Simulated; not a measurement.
# Rh4Eu2, PBE: a self-consistent calculation at fixed positions

Program: an electronic-structure code (development build), plane waves with its own PAW datasets. The cell is a slab in vacuum. It was generated, and needn't be a real material.

## Input

Lengths are in Å, energies in eV and positions fractional. Keys for the starting density, mixing and convergence are left out.

```yaml
crystal:
  lattice:
    - [5.45047, 0.0, 0.0]
    - [2.699889, 4.757319, 0.0]
    - [0.0, 0.0, 13.390897]
  atoms:
    - { symbol: Rh, position: [0.902409, 0.90008, 0.280227] }
    - { symbol: Rh, position: [0.924665, 0.394398, 0.273625] }
    - { symbol: Rh, position: [0.432066, 0.868843, 0.273215] }
    - { symbol: Rh, position: [0.740467, 0.702898, 0.118036] }
    - { symbol: Eu, position: [0.040123, 0.075846, 0.066402] }
    - { symbol: Eu, position: [0.433572, 0.423836, 0.162224] }
kpoints:
  mp_grid: { grid: [4, 4, 1], shift: [0.0, 0.0, 0.0] }
magnetization:
  spin_polarized: false
scf:
  occupations: { method: fermi_dirac }
  lower_state_search: "off"
hamiltonian:
  pseudopotentials: { kind: paw }
  xc: pbe
basis:
  ecutwfc: 420
```

## Result

- Free energy: -43128.7621 eV per cell, -7188.1270 eV per atom (its zero depends on the PAW datasets)
- Energy extrapolated to zero smearing: -43127.8684 eV per cell
- Valence electrons: 102
- k-points at the start of the run: 10
- Spin: not polarised

Electrons near each atom are the smooth valence density's integral over a sphere (radii in Å: Rh 1.40, Eu 1.40). The spheres may overlap, only waves up to 11 Å⁻¹ are summed, and the values aren't ionic charges.

| Atom | Electrons |
|---|---|
| Rh 1 | 16.04 |
| Rh 2 | 16.11 |
| Rh 3 | 16.12 |
| Rh 4 | 16.19 |
| Eu 5 | 14.74 |
| Eu 6 | 14.81 |

Long-wave Fourier components of the smooth valence density, as its integral over the cell times exp(-iG·r), in electrons:

| h k l | d, Å | Re | Im |
|---|---|---|---|
| 0 0 1 | 13.391 | 27.7 | -80.9 |
| 0 0 2 | 6.695 | -39.2 | -25.0 |
| 0 1 0 | 4.757 | 5.54 | 11.4 |
| 1 0 0 | 4.740 | 10.9 | 14.2 |
| 1 1 0 | 4.719 | -1.08 | -16.0 |
| 0 1 1 | 4.483 | 10.5 | -2.02 |
| 0 1 -1 | 4.483 | -11.4 | 1.38 |
| 1 0 1 | 4.469 | 14.2 | -2.25 |
| 1 0 -1 | 4.469 | -9.45 | 8.31 |
| 0 0 3 | 4.464 | 1.67 | 12.1 |
| 1 1 1 | 4.450 | -6.79 | -1.24 |
| 1 1 -1 | 4.450 | 14.4 | -8.35 |
| 0 1 2 | 3.878 | 3.14 | 0.07 |
| 0 1 -2 | 3.878 | 2.73 | -16.9 |

This state isn't known to be the ground state.
